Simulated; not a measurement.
# As8Ge8, PBE: a self-consistent calculation at fixed positions

Program: an electronic-structure code (development build), plane waves with its own PAW datasets. The cell is strained, with displaced atoms. It was generated, and needn't be a real material.

## Input

Lengths are in Å, energies in eV and positions fractional. Keys for the starting density, mixing and convergence are left out.

```yaml
crystal:
  lattice:
    - [0.000451, 7.31524, 0.007528]
    - [3.640629, -3.663304, -5.760904]
    - [-5.468275, -1.832103, -2.884835]
  atoms:
    - { symbol: As, position: [0.291959, 0.686532, 0.781642] }
    - { symbol: As, position: [0.30242, 0.936509, 0.280844] }
    - { symbol: As, position: [0.787734, 0.677465, 0.787534] }
    - { symbol: As, position: [0.299568, 0.184769, 0.801845] }
    - { symbol: As, position: [0.77577, 0.930097, 0.270431] }
    - { symbol: As, position: [0.276522, 0.434051, 0.295799] }
    - { symbol: As, position: [0.78969, 0.178834, 0.8008] }
    - { symbol: As, position: [0.786872, 0.444502, 0.286605] }
    - { symbol: Ge, position: [0.988034, 0.991124, 0.00348] }
    - { symbol: Ge, position: [0.49741, 0.001025, 0.009026] }
    - { symbol: Ge, position: [0.993777, 0.504589, 0.001903] }
    - { symbol: Ge, position: [0.013736, 0.753734, 0.510095] }
    - { symbol: Ge, position: [0.497609, 0.512071, 0.005216] }
    - { symbol: Ge, position: [0.496624, 0.754339, 0.510902] }
    - { symbol: Ge, position: [0.000476, 0.261187, 0.48705] }
    - { symbol: Ge, position: [0.490086, 0.257912, 0.50106] }
kpoints:
  mp_grid: { grid: [3, 3, 3], shift: [0.0, 0.5, 0.5] }
magnetization:
  spin_polarized: false
scf:
  occupations: { method: fermi_dirac }
  lower_state_search: "off"
hamiltonian:
  pseudopotentials: { kind: paw }
  xc: pbe
basis:
  ecutwfc: 420
```

## Result

- Free energy: -73207.0792 eV per cell, -4575.4424 eV per atom (its zero depends on the PAW datasets)
- Energy extrapolated to zero smearing: -73207.0021 eV per cell
- Valence electrons: 232
- k-points at the start of the run: 14
- Spin: not polarised

Electrons near each atom are the smooth valence density's integral over a sphere (radii in Å: As 1.40, Ge 1.40). The spheres may overlap, only waves up to 11 Å⁻¹ are summed, and the values aren't ionic charges.

| Atom | Electrons |
|---|---|
| As 1 | 14.25 |
| As 2 | 14.21 |
| As 3 | 14.22 |
| As 4 | 14.14 |
| As 5 | 14.17 |
| As 6 | 14.24 |
| As 7 | 14.13 |
| As 8 | 14.20 |
| Ge 9 | 13.02 |
| Ge 10 | 13.13 |
| Ge 11 | 12.99 |
| Ge 12 | 12.96 |
| Ge 13 | 12.97 |
| Ge 14 | 13.02 |
| Ge 15 | 12.93 |
| Ge 16 | 12.92 |

Long-wave Fourier components of the smooth valence density, as its integral over the cell times exp(-iG·r), in electrons:

| h k l | d, Å | Re | Im |
|---|---|---|---|
| 0 1 0 | 6.791 | -1.21 | 2.95 |
| 1 -1 0 | 6.292 | -2.67 | 0.78 |
| 1 0 0 | 6.169 | -2.51 | -0.41 |
| 0 0 1 | 6.162 | 3.18 | -1.58 |
| 1 0 -1 | 5.163 | -0.26 | 5.30 |
| 1 -1 -1 | 4.984 | -0.96 | -1.26 |
| 0 1 -1 | 4.753 | 6.07 | 0.91 |
| 0 1 1 | 4.395 | 2.10 | -0.38 |
| 1 -1 1 | 3.986 | 3.47 | 0.49 |
| 1 -2 0 | 3.845 | -1.38 | 2.57 |
| 1 0 1 | 3.843 | 0.75 | 4.19 |
| 1 1 0 | 3.762 | -3.70 | -0.01 |
| 1 1 -1 | 3.578 | 1.65 | -3.18 |
| 2 -1 -1 | 3.508 | -3.33 | 1.85 |

This state isn't known to be the ground state.
